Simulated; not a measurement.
# HgPr, PBEsol: a self-consistent calculation at fixed positions

Program: an electronic-structure code (development build), plane waves with its own PAW datasets. The cell is a known structure type with other elements put in, at an estimated volume. It was generated, and needn't be a real material.

## Input

Lengths are in Å, energies in eV and positions fractional. Keys for the starting density, mixing and convergence are left out.

```yaml
crystal:
  lattice:
    - [0.0, 3.164017, 3.164017]
    - [3.164017, 0.0, 3.164017]
    - [3.164017, 3.164017, 0.0]
  atoms:
    - { symbol: Hg, position: [0.5, 0.5, 0.5] }
    - { symbol: Pr, position: [0.0, 0.0, 0.0] }
kpoints:
  mp_grid: { grid: [5, 5, 5], shift: [0.0, 0.0, 0.0] }
magnetization:
  spin_polarized: false
scf:
  occupations: { method: fermi_dirac, width: 0.1167 }
  lower_state_search: "off"
hamiltonian:
  pseudopotentials: { kind: paw }
  xc: pbesol
basis:
  ecutwfc: 420
```

## Result

- Free energy: -20509.3548 eV per cell, -10254.6774 eV per atom (its zero depends on the PAW datasets)
- Energy extrapolated to zero smearing: -20508.9940 eV per cell
- Valence electrons: 33
- k-points at the start of the run: 10
- Spin: not polarised

Electrons near each atom are the smooth valence density's integral over a sphere (radii in Å: Hg 1.40, Pr 1.40). The spheres may overlap, only waves up to 11 Å⁻¹ are summed, and the values aren't ionic charges.

| Atom | Electrons |
|---|---|
| Hg 1 | 18.69 |
| Pr 2 | 10.35 |

Long-wave Fourier components of the smooth valence density, as its integral over the cell times exp(-iG·r), in electrons:

| h k l | d, Å | Re | Im |
|---|---|---|---|
| 0 1 0 | 3.654 | -7.32 | 0.00 |
| 1 0 0 | 3.654 | -7.32 | 0.00 |
| 1 1 1 | 3.654 | -7.32 | 0.00 |
| 0 0 1 | 3.654 | -7.32 | 0.00 |
| 0 1 1 | 3.164 | 18.9 | 0.00 |
| 1 0 1 | 3.164 | 18.9 | 0.00 |
| 1 1 0 | 3.164 | 18.9 | 0.00 |
| 1 1 2 | 2.237 | 12.4 | 0.00 |
| 1 -1 0 | 2.237 | 12.4 | 0.00 |
| 0 1 -1 | 2.237 | 12.4 | 0.00 |
| 1 0 -1 | 2.237 | 12.4 | 0.00 |
| 1 2 1 | 2.237 | 12.4 | 0.00 |
| 2 1 1 | 2.237 | 12.4 | 0.00 |
| 1 2 2 | 1.908 | -4.96 | 0.00 |

This state isn't known to be the ground state.
